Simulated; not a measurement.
# VCu2I4, PBE: a self-consistent calculation at fixed positions

Program: an electronic-structure code (development build), plane waves with its own PAW datasets. The cell is a known structure type with other elements put in, then strained and with its atoms displaced. It was generated, and needn't be a real material.

## Input

Lengths are in Å, energies in eV and positions fractional. Keys for the starting density, mixing and convergence are left out.

```yaml
crystal:
  lattice:
    - [6.13604, 0.072437, -0.009069]
    - [0.072437, 6.224628, 0.008737]
    - [-0.009151, 0.008816, 6.118558]
  atoms:
    - { symbol: V, position: [0.001935, 0.015666, 0.002795] }
    - { symbol: Cu, position: [0.991749, 0.507388, 0.502403] }
    - { symbol: Cu, position: [0.495929, 0.009136, 0.514999] }
    - { symbol: I, position: [0.259044, 0.255762, 0.249047] }
    - { symbol: I, position: [0.280287, 0.717654, 0.72561] }
    - { symbol: I, position: [0.721508, 0.7391, 0.298009] }
    - { symbol: I, position: [0.774235, 0.260605, 0.733062] }
kpoints:
  mp_grid: { grid: [3, 3, 3], shift: [0.0, 0.5, 0.0] }
magnetization:
  spin_polarized: false
scf:
  occupations: { method: fermi_dirac }
  lower_state_search: "off"
hamiltonian:
  pseudopotentials: { kind: paw }
  xc: pbe
basis:
  ecutwfc: 420
```

## Result

- Free energy: -46213.7024 eV per cell, -6601.9575 eV per atom (its zero depends on the PAW datasets)
- Energy extrapolated to zero smearing: -46213.5311 eV per cell
- Valence electrons: 119
- k-points at the start of the run: 14
- Spin: not polarised

Electrons near each atom are the smooth valence density's integral over a sphere (radii in Å: V 1.40, Cu 1.40, I 1.40). The spheres may overlap, only waves up to 11 Å⁻¹ are summed, and the values aren't ionic charges.

| Atom | Electrons |
|---|---|
| V 1 | 11.77 |
| Cu 2 | 18.55 |
| Cu 3 | 18.45 |
| I 4 | 15.13 |
| I 5 | 15.13 |
| I 6 | 15.16 |
| I 7 | 15.18 |

Long-wave Fourier components of the smooth valence density, as its integral over the cell times exp(-iG·r), in electrons:

| h k l | d, Å | Re | Im |
|---|---|---|---|
| 0 1 0 | 6.223 | 5.82 | -1.59 |
| 1 0 0 | 6.135 | 7.34 | 0.20 |
| 0 0 1 | 6.119 | -31.9 | 2.13 |
| 1 1 0 | 4.421 | -22.9 | -5.40 |
| 0 1 1 | 4.369 | 10.6 | -6.37 |
| 0 1 -1 | 4.357 | 11.1 | -4.36 |
| 1 0 -1 | 4.339 | 11.7 | -4.84 |
| 1 0 1 | 4.326 | 9.96 | -2.84 |
| 1 -1 0 | 4.319 | -21.8 | 5.12 |
| 1 1 -1 | 3.584 | 40.1 | -43.5 |
| 1 1 1 | 3.583 | 41.3 | 42.7 |
| 1 -1 -1 | 3.535 | 43.8 | 48.5 |
| 1 -1 1 | 3.521 | 35.3 | -43.4 |
| 0 2 0 | 3.112 | -2.76 | -8.22 |

This state isn't known to be the ground state.
